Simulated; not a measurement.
# Bi4Er4, PBE: a self-consistent calculation at fixed positions

Program: an electronic-structure code (development build), plane waves with its own PAW datasets. The cell is disordered. It was generated, and needn't be a real material.

## Input

Lengths are in Å, energies in eV and positions fractional. Keys for the starting density, mixing and convergence are left out.

```yaml
crystal:
  lattice:
    - [5.66843, -1.328449, -1.324637]
    - [-0.324005, 5.963128, 1.838142]
    - [-0.510672, -0.390449, 7.063471]
  atoms:
    - { symbol: Bi, position: [0.633192, 0.270232, 0.426739] }
    - { symbol: Bi, position: [0.263748, 0.51684, 0.303776] }
    - { symbol: Bi, position: [0.57704, 0.776841, 0.596721] }
    - { symbol: Bi, position: [0.002313, 0.100792, 0.753359] }
    - { symbol: Er, position: [0.774348, 0.594415, 0.042236] }
    - { symbol: Er, position: [0.062396, 0.618568, 0.690749] }
    - { symbol: Er, position: [0.515629, 0.036947, 0.892189] }
    - { symbol: Er, position: [0.937605, 0.019678, 0.308503] }
kpoints:
  mp_grid: { grid: [3, 3, 3], shift: [0.5, 0.0, 0.0] }
magnetization:
  spin_polarized: false
scf:
  occupations: { method: fermi_dirac }
hamiltonian:
  pseudopotentials: { kind: paw }
  xc: pbe
basis:
  ecutwfc: 420
```

## Result

- Free energy: -97930.9540 eV per cell, -12241.3693 eV per atom (its zero depends on the PAW datasets)
- Energy extrapolated to zero smearing: -97929.8798 eV per cell
- Valence electrons: 148
- k-points at the start of the run: 14
- Spin: not polarised

Electrons near each atom are the smooth valence density's integral over a sphere (radii in Å: Bi 1.40, Er 1.40). The spheres may overlap, only waves up to 11 Å⁻¹ are summed, and the values aren't ionic charges.

| Atom | Electrons |
|---|---|
| Bi 1 | 13.03 |
| Bi 2 | 12.99 |
| Bi 3 | 13.15 |
| Bi 4 | 13.11 |
| Er 5 | 20.07 |
| Er 6 | 20.09 |
| Er 7 | 20.06 |
| Er 8 | 20.08 |

Long-wave Fourier components of the smooth valence density, as its integral over the cell times exp(-iG·r), in electrons:

| h k l | d, Å | Re | Im |
|---|---|---|---|
| 0 0 1 | 6.717 | -6.02 | 9.60 |
| 0 1 0 | 5.820 | 5.87 | 10.9 |
| 1 0 0 | 5.511 | 11.4 | 23.0 |
| 0 1 1 | 4.821 | -10.5 | 10.7 |
| 1 0 -1 | 4.796 | -14.7 | 12.8 |
| 1 -1 0 | 4.708 | -6.35 | 3.92 |
| 1 -1 -1 | 4.613 | -7.62 | 5.77 |
| 0 1 -1 | 4.071 | 12.1 | -3.25 |
| 1 0 1 | 3.871 | -1.25 | 7.66 |
| 1 1 0 | 3.540 | -6.17 | 13.5 |
| 1 -1 1 | 3.380 | 3.22 | -45.8 |
| 0 0 2 | 3.358 | -13.7 | 11.8 |
| 1 -1 -2 | 3.276 | 0.31 | -20.8 |
| 1 0 -2 | 3.189 | -37.8 | 38.5 |

This state isn't known to be the ground state.
